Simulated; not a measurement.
# B2Co2Sm, PBE: a self-consistent calculation at fixed positions

Program: an electronic-structure code (development build), plane waves with its own PAW datasets. The cell matches entry 1511005 of the Crystallography Open Database, at 0.983 times its volume per atom.

## Input

Lengths are in Å, energies in eV and positions fractional. Keys for the starting density, mixing and convergence are left out.

```yaml
crystal:
  lattice:
    - [0.0, 3.633914, 0.0]
    - [3.633914, 0.0, 0.0]
    - [1.816957, 1.816957, -4.939339]
  atoms:
    - { symbol: B, position: [0.375, 0.375, 0.25] }
    - { symbol: B, position: [0.625, 0.625, 0.75] }
    - { symbol: Co, position: [0.75, 0.25, 0.5] }
    - { symbol: Co, position: [0.25, 0.75, 0.5] }
    - { symbol: Sm, position: [0.0, 0.0, 0.0] }
kpoints:
  mp_grid: { grid: [5, 5, 4], shift: [0.5, 0.5, 0.0] }
magnetization:
  spin_polarized: false
scf:
  occupations: { method: fermi_dirac }
  lower_state_search: "off"
hamiltonian:
  pseudopotentials: { kind: paw }
  xc: pbe
basis:
  ecutwfc: 420
```

## Result

- Free energy: -18805.8251 eV per cell, -3761.1650 eV per atom (its zero depends on the PAW datasets)
- Energy extrapolated to zero smearing: -18805.4289 eV per cell
- Valence electrons: 56
- k-points at the start of the run: 33
- Spin: not polarised

Electrons near each atom are the smooth valence density's integral over a sphere (radii in Å: B 1.15, Co 1.39, Sm 1.40). The spheres may overlap, only waves up to 11 Å⁻¹ are summed, and the values aren't ionic charges.

| Atom | Electrons |
|---|---|
| B 1 | 2.67 |
| B 2 | 2.67 |
| Co 3 | 16.97 |
| Co 4 | 16.97 |
| Sm 5 | 13.82 |

Long-wave Fourier components of the smooth valence density, as its integral over the cell times exp(-iG·r), in electrons:

| h k l | d, Å | Re | Im |
|---|---|---|---|
| 0 0 1 | 4.939 | -17.8 | 0.00 |
| 0 1 0 | 3.410 | 7.41 | 0.00 |
| 0 1 1 | 3.410 | 7.41 | 0.00 |
| 1 0 0 | 3.410 | 7.41 | 0.00 |
| 1 0 1 | 3.410 | 7.41 | 0.00 |
| 1 1 1 | 2.570 | -13.7 | 0.00 |
| 1 -1 0 | 2.570 | -13.7 | 0.00 |
| 0 0 2 | 2.470 | 27.4 | 0.00 |
| 0 1 2 | 2.440 | 8.08 | 0.00 |
| 0 1 -1 | 2.440 | 8.08 | 0.00 |
| 1 0 2 | 2.440 | 8.08 | 0.00 |
| 1 0 -1 | 2.440 | 8.08 | 0.00 |
| 1 1 0 | 2.280 | 27.4 | 0.00 |
| 1 1 2 | 2.280 | 27.4 | 0.00 |

This state isn't known to be the ground state.
